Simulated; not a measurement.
# Na2I4Cu2Pt5Sr, PBE: a self-consistent calculation at fixed positions

Program: an electronic-structure code (development build), plane waves with its own PAW datasets. The cell is a stack of two films. It was generated, and needn't be a real material.

## Input

Lengths are in Å, energies in eV and positions fractional. Keys for the starting density, mixing and convergence are left out.

```yaml
crystal:
  lattice:
    - [4.608632, -0.011298, -0.006001]
    - [-2.2932, -4.547738, 0.011932]
    - [-0.022561, -0.03413, 17.299785]
  atoms:
    - { symbol: Na, position: [0.223717, 0.216775, 0.285626] }
    - { symbol: Na, position: [0.724313, 0.21627, 0.58944] }
    - { symbol: I, position: [0.433668, 0.597068, 0.056829] }
    - { symbol: I, position: [0.001978, 0.572537, 0.374748] }
    - { symbol: I, position: [0.579665, 0.855301, 0.182531] }
    - { symbol: I, position: [0.052885, 0.866958, 0.509379] }
    - { symbol: Cu, position: [0.982044, 0.733922, 0.119254] }
    - { symbol: Cu, position: [0.576407, 0.75667, 0.437781] }
    - { symbol: Pt, position: [0.403323, 0.310318, 0.738567] }
    - { symbol: Pt, position: [0.877252, 0.305668, 0.73837] }
    - { symbol: Pt, position: [0.858868, 0.772553, 0.73243] }
    - { symbol: Pt, position: [0.055998, 0.129051, 0.891706] }
    - { symbol: Pt, position: [0.681276, 0.511719, 0.890206] }
    - { symbol: Sr, position: [0.338619, 0.806131, 0.916332] }
kpoints:
  mp_grid: { grid: [5, 4, 1], shift: [0.0, 0.5, 0.0] }
magnetization:
  spin_polarized: false
scf:
  occupations: { method: fermi_dirac, width: 0.0212 }
  lower_state_search: "off"
hamiltonian:
  pseudopotentials: { kind: paw }
  xc: pbe
basis:
  ecutwfc: 420
```

## Result

- Free energy: -112426.1090 eV per cell, -8030.4364 eV per atom (its zero depends on the PAW datasets)
- Energy extrapolated to zero smearing: -112426.1038 eV per cell
- Valence electrons: 224
- k-points at the start of the run: 10
- Spin: not polarised

Electrons near each atom are the smooth valence density's integral over a sphere (radii in Å: Na 1.40, I 1.40, Cu 1.40, Pt 1.40, Sr 1.40). The spheres may overlap, only waves up to 11 Å⁻¹ are summed, and the values aren't ionic charges.

| Atom | Electrons |
|---|---|
| Na 1 | 8.23 |
| Na 2 | 8.30 |
| I 3 | 15.35 |
| I 4 | 15.25 |
| I 5 | 15.33 |
| I 6 | 15.28 |
| Cu 7 | 18.49 |
| Cu 8 | 18.48 |
| Pt 9 | 17.51 |
| Pt 10 | 17.51 |
| Pt 11 | 17.13 |
| Pt 12 | 16.95 |
| Pt 13 | 16.97 |
| Sr 14 | 8.47 |

Long-wave Fourier components of the smooth valence density, as its integral over the cell times exp(-iG·r), in electrons:

| h k l | d, Å | Re | Im |
|---|---|---|---|
| 0 0 1 | 17.300 | 12.3 | 24.5 |
| 0 0 2 | 8.650 | -11.3 | 14.7 |
| 0 0 3 | 5.766 | -25.3 | -41.1 |
| 0 1 0 | 4.553 | -13.7 | 36.7 |
| 0 1 1 | 4.408 | 33.1 | -3.47 |
| 0 1 -1 | 4.399 | -56.2 | 4.89 |
| 0 0 4 | 4.325 | -6.21 | 30.1 |
| 1 0 0 | 4.120 | 14.9 | 20.7 |
| 1 -1 0 | 4.104 | 28.5 | -8.46 |
| 0 1 2 | 4.036 | 15.0 | 25.6 |
| 0 1 -2 | 4.023 | -8.30 | 47.9 |
| 1 0 -1 | 4.009 | 9.15 | -16.3 |
| 1 0 1 | 4.008 | -25.2 | -0.04 |
| 1 -1 -1 | 3.997 | -2.75 | -11.3 |

This state isn't known to be the ground state.
